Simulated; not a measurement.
# Si2Mg4Tl8, PBE: a self-consistent calculation at fixed positions

Program: an electronic-structure code (development build), plane waves with its own PAW datasets. The cell is a known structure type with other elements put in, at an estimated volume. It was generated, and needn't be a real material.

## Input

Lengths are in Å, energies in eV and positions fractional. Keys for the starting density, mixing and convergence are left out.

```yaml
crystal:
  lattice:
    - [6.493295, 0.0, 0.0]
    - [0.0, 11.539288, 0.0]
    - [0.0, 0.0, 3.585655]
  atoms:
    - { symbol: Si, position: [0.0, 0.0, 0.0] }
    - { symbol: Si, position: [0.5, 0.5, 0.0] }
    - { symbol: Mg, position: [0.0819, 0.3329, 0.5] }
    - { symbol: Mg, position: [0.9181, 0.6671, 0.5] }
    - { symbol: Mg, position: [0.5819, 0.1671, 0.5] }
    - { symbol: Mg, position: [0.4181, 0.8329, 0.5] }
    - { symbol: Tl, position: [0.2164, 0.0448, 0.5] }
    - { symbol: Tl, position: [0.7836, 0.9552, 0.5] }
    - { symbol: Tl, position: [0.7164, 0.4552, 0.5] }
    - { symbol: Tl, position: [0.2836, 0.5448, 0.5] }
    - { symbol: Tl, position: [0.3925, 0.3087, 0.0] }
    - { symbol: Tl, position: [0.6075, 0.6913, 0.0] }
    - { symbol: Tl, position: [0.8925, 0.1913, 0.0] }
    - { symbol: Tl, position: [0.1075, 0.8087, 0.0] }
kpoints:
  mp_grid: { grid: [3, 2, 5], shift: [0.0, 0.0, 0.0] }
magnetization:
  spin_polarized: false
scf:
  occupations: { method: fermi_dirac }
  lower_state_search: "off"
hamiltonian:
  pseudopotentials: { kind: paw }
  xc: pbe
basis:
  ecutwfc: 420
```

## Result

- Free energy: -100503.3384 eV per cell, -7178.8099 eV per atom (its zero depends on the PAW datasets)
- Energy extrapolated to zero smearing: -100503.2687 eV per cell
- Valence electrons: 152
- k-points at the start of the run: 12
- Spin: not polarised

Electrons near each atom are the smooth valence density's integral over a sphere (radii in Å: Si 1.40, Mg 1.40, Tl 1.40). The spheres may overlap, only waves up to 11 Å⁻¹ are summed, and the values aren't ionic charges.

| Atom | Electrons |
|---|---|
| Si 1 | 4.71 |
| Si 2 | 4.71 |
| Mg 3 | 9.20 |
| Mg 4 | 9.20 |
| Mg 5 | 9.20 |
| Mg 6 | 9.20 |
| Tl 7 | 11.77 |
| Tl 8 | 11.77 |
| Tl 9 | 11.77 |
| Tl 10 | 11.77 |
| Tl 11 | 11.72 |
| Tl 12 | 11.72 |
| Tl 13 | 11.72 |
| Tl 14 | 11.72 |

Long-wave Fourier components of the smooth valence density, as its integral over the cell times exp(-iG·r), in electrons:

| h k l | d, Å | Re | Im |
|---|---|---|---|
| 0 2 0 | 5.770 | -7.65 | 0.00 |
| 1 1 0 | 5.659 | 11.0 | 0.00 |
| 1 -1 0 | 5.659 | 11.0 | 0.00 |
| 1 2 0 | 4.313 | 10.0 | 0.00 |
| 1 -2 0 | 4.313 | -10.0 | 0.00 |
| 0 0 1 | 3.586 | -27.1 | 0.00 |
| 1 3 0 | 3.309 | 11.6 | 0.00 |
| 1 -3 0 | 3.309 | 11.6 | 0.00 |
| 2 0 0 | 3.247 | -2.97 | 0.00 |
| 2 1 0 | 3.125 | 1.70 | 0.00 |
| 2 -1 0 | 3.125 | -1.70 | 0.00 |
| 0 2 1 | 3.046 | -27.7 | 0.00 |
| 0 2 -1 | 3.046 | -27.7 | 0.00 |
| 1 1 1 | 3.029 | 17.0 | 0.00 |

This state isn't known to be the ground state.
